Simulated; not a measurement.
# Au2Cl12Sc, r2SCAN: a self-consistent calculation at fixed positions

Program: an electronic-structure code (development build), plane waves with its own PAW datasets. The cell is a known structure type with other elements put in, at an estimated volume. It was generated, and needn't be a real material.

## Input

Lengths are in Å, energies in eV and positions fractional. Keys for the starting density, mixing and convergence are left out.

```yaml
crystal:
  lattice:
    - [6.254727, 0.0, 0.0]
    - [0.0, 6.254727, 0.0]
    - [0.0, 0.0, 10.503056]
  atoms:
    - { symbol: Au, position: [0.0, 0.5, 0.278] }
    - { symbol: Au, position: [0.5, 0.0, 0.722] }
    - { symbol: Cl, position: [0.262, 0.762, 0.278] }
    - { symbol: Cl, position: [0.762, 0.738, 0.722] }
    - { symbol: Cl, position: [0.738, 0.238, 0.278] }
    - { symbol: Cl, position: [0.238, 0.262, 0.722] }
    - { symbol: Cl, position: [0.0, 0.5, 0.057] }
    - { symbol: Cl, position: [0.5, 0.0, 0.943] }
    - { symbol: Cl, position: [0.0, 0.5, 0.499] }
    - { symbol: Cl, position: [0.5, 0.0, 0.501] }
    - { symbol: Sc, position: [0.0, 0.0, 0.0] }
    - { symbol: Cl, position: [0.262, 0.238, 0.278] }
    - { symbol: Cl, position: [0.238, 0.738, 0.722] }
    - { symbol: Cl, position: [0.738, 0.762, 0.278] }
    - { symbol: Cl, position: [0.762, 0.262, 0.722] }
kpoints:
  mp_grid: { grid: [3, 3, 2], shift: [0.0, 0.0, 0.5] }
magnetization:
  spin_polarized: false
scf:
  occupations: { method: cold, width: 0.0479 }
  lower_state_search: "off"
hamiltonian:
  pseudopotentials: { kind: paw }
  xc: r2scan
basis:
  ecutwfc: 500
```

## Result

- Free energy: -41473.9132 eV per cell, -2764.9275 eV per atom (its zero depends on the PAW datasets)
- Energy extrapolated to zero smearing: -41473.9068 eV per cell
- Valence electrons: 133
- k-points at the start of the run: 3
- Spin: not polarised

Electrons near each atom are the smooth valence density's integral over a sphere (radii in Å: Au 1.40, Cl 1.28, Sc 1.40). The spheres may overlap, only waves up to 11 Å⁻¹ are summed, and the values aren't ionic charges.

| Atom | Electrons |
|---|---|
| Au 1 | 18.15 |
| Au 2 | 18.15 |
| Cl 3 | 6.19 |
| Cl 4 | 6.19 |
| Cl 5 | 6.19 |
| Cl 6 | 6.19 |
| Cl 7 | 6.22 |
| Cl 8 | 6.22 |
| Cl 9 | 6.15 |
| Cl 10 | 6.15 |
| Sc 11 | 8.86 |
| Cl 12 | 6.19 |
| Cl 13 | 6.19 |
| Cl 14 | 6.19 |
| Cl 15 | 6.19 |

Long-wave Fourier components of the smooth valence density, as its integral over the cell times exp(-iG·r), in electrons:

| h k l | d, Å | Re | Im |
|---|---|---|---|
| 0 0 1 | 10.503 | -6.56 | 0.00 |
| 0 1 0 | 6.255 | 8.80 | 0.00 |
| 1 0 0 | 6.255 | 8.80 | 0.00 |
| 0 1 1 | 5.374 | 8.24 | 32.0 |
| 0 1 -1 | 5.374 | 8.24 | -32.0 |
| 1 0 1 | 5.374 | 8.24 | -32.0 |
| 1 0 -1 | 5.374 | 8.24 | 32.0 |
| 0 0 2 | 5.252 | -43.4 | 0.00 |
| 1 1 0 | 4.423 | -41.7 | 0.00 |
| 1 -1 0 | 4.423 | -41.7 | 0.00 |
| 1 1 1 | 4.076 | 12.8 | 0.00 |
| 1 1 -1 | 4.076 | 12.8 | 0.00 |
| 1 -1 1 | 4.076 | 12.8 | 0.00 |
| 1 -1 -1 | 4.076 | 12.8 | 0.00 |

This state isn't known to be the ground state.
